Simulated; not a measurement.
# PtSe2, PBE: a self-consistent calculation at fixed positions

Program: an electronic-structure code (development build), plane waves with its own PAW datasets. The cell is strained, with displaced atoms. It was generated, and needn't be a real material.

## Input

Lengths are in Å, energies in eV and positions fractional. Keys for the starting density, mixing and convergence are left out.

```yaml
crystal:
  lattice:
    - [3.496836, -0.037849, 0.041286]
    - [-1.781196, 3.26312, -0.005892]
    - [0.05612, 0.023154, 4.959878]
  atoms:
    - { symbol: Pt, position: [0.998365, 0.021534, 0.998897] }
    - { symbol: Se, position: [0.286487, 0.687128, 0.257281] }
    - { symbol: Se, position: [0.683823, 0.343884, 0.734678] }
kpoints:
  mp_grid: { grid: [6, 6, 4], shift: [0.5, 0.5, 0.5] }
magnetization:
  spin_polarized: false
scf:
  occupations: { method: fermi_dirac }
  lower_state_search: "off"
hamiltonian:
  pseudopotentials: { kind: paw }
  xc: pbe
basis:
  ecutwfc: 420
```

## Result

- Free energy: -23461.7754 eV per cell, -7820.5918 eV per atom (its zero depends on the PAW datasets)
- Energy extrapolated to zero smearing: -23461.7596 eV per cell
- Valence electrons: 50
- k-points at the start of the run: 72
- Spin: not polarised

Electrons near each atom are the smooth valence density's integral over a sphere (radii in Å: Pt 1.40, Se 1.40). The spheres may overlap, only waves up to 11 Å⁻¹ are summed, and the values aren't ionic charges.

| Atom | Electrons |
|---|---|
| Pt 1 | 17.36 |
| Se 2 | 15.25 |
| Se 3 | 15.22 |

Long-wave Fourier components of the smooth valence density, as its integral over the cell times exp(-iG·r), in electrons:

| h k l | d, Å | Re | Im |
|---|---|---|---|
| 0 0 1 | 4.959 | 12.8 | 0.05 |
| 0 1 0 | 3.244 | 0.78 | -0.51 |
| 1 -1 0 | 3.105 | -3.86 | -1.26 |
| 1 0 0 | 3.050 | 4.06 | -0.53 |
| 0 1 1 | 2.726 | 28.2 | -2.60 |
| 0 1 -1 | 2.703 | -7.31 | 0.71 |
| 1 -1 1 | 2.651 | 24.5 | 4.75 |
| 1 0 1 | 2.627 | -8.71 | -2.00 |
| 1 -1 -1 | 2.613 | -3.89 | -0.91 |
| 1 0 -1 | 2.570 | 28.0 | 1.30 |
| 0 0 2 | 2.479 | -9.86 | -0.82 |
| 0 1 2 | 1.979 | 11.4 | -1.01 |
| 0 1 -2 | 1.961 | 15.0 | -2.24 |
| 1 -1 2 | 1.953 | 14.4 | 3.03 |

This state isn't known to be the ground state.
